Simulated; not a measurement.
# Ca2Ag2S2, r2SCAN0: a self-consistent calculation at fixed positions

Program: an electronic-structure code (development build), plane waves with its own PAW datasets. The cell is a known structure type with other elements put in, at an estimated volume. It was generated, and needn't be a real material.

## Input

Lengths are in Å, energies in eV and positions fractional. Keys for the starting density, mixing and convergence are left out.

```yaml
crystal:
  lattice:
    - [4.730809, 0.0, 0.0]
    - [-2.365405, 4.097003, 0.0]
    - [0.0, 0.0, 7.752226]
  atoms:
    - { symbol: Ca, position: [0.0, 0.0, 0.247] }
    - { symbol: Ca, position: [0.0, 0.0, 0.747] }
    - { symbol: Ag, position: [0.3333, 0.6667, 0.0518] }
    - { symbol: Ag, position: [0.6666, 0.3333, 0.5518] }
    - { symbol: S, position: [0.3333, 0.6667, 0.467] }
    - { symbol: S, position: [0.6666, 0.3333, 0.967] }
kpoints:
  mp_grid: { grid: [3, 3, 1], shift: [0, 0, 0] }
magnetization:
  spin_polarized: false
scf:
  occupations: { method: gaussian, width: 0.2059 }
hamiltonian:
  pseudopotentials: { kind: paw }
  xc: r2scan0
basis:
  ecutwfc: 500
```

## Result

The hybrid ran on the mesh above. Its free energy and density were then corrected to a 5×5×3 mesh, by adding the change that an r2SCAN run showed between the two meshes.

- Free energy: -20664.6909 eV per cell, -3444.1152 eV per atom (its zero depends on the PAW datasets)
- Valence electrons: 70
- k-points at the start of the run: 4
- Spin: not polarised

Electrons near each atom are the smooth valence density's integral over a sphere (radii in Å: Ca 1.40, Ag 1.40, S 1.32). The spheres may overlap, only waves up to 11 Å⁻¹ are summed, and the values aren't ionic charges.

| Atom | Electrons |
|---|---|
| Ca 1 | 8.26 |
| Ca 2 | 8.26 |
| Ag 3 | 18.02 |
| Ag 4 | 18.02 |
| S 5 | 5.18 |
| S 6 | 5.18 |

Long-wave Fourier components of the smooth valence density, as its integral over the cell times exp(-iG·r), in electrons:

| h k l | d, Å | Re | Im |
|---|---|---|---|
| 0 1 0 | 4.097 | -5.40 | 0.00 |
| 1 0 0 | 4.097 | -5.42 | -0.01 |
| 1 -1 0 | 4.097 | -5.42 | -0.01 |
| 0 0 2 | 3.876 | 17.0 | -15.4 |
| 0 1 1 | 3.622 | 9.17 | 17.5 |
| 0 1 -1 | 3.622 | -9.17 | 17.5 |
| 1 -1 1 | 3.622 | 9.17 | 17.5 |
| 1 -1 -1 | 3.622 | -9.18 | 17.5 |
| 1 0 1 | 3.622 | -9.17 | -17.5 |
| 1 0 -1 | 3.622 | 9.18 | -17.5 |
| 0 1 2 | 2.816 | -22.2 | 6.00 |
| 0 1 -2 | 2.816 | -22.2 | -6.00 |
| 1 0 2 | 2.816 | -22.2 | 6.00 |
| 1 0 -2 | 2.816 | -22.2 | -6.00 |

This state isn't known to be the ground state.
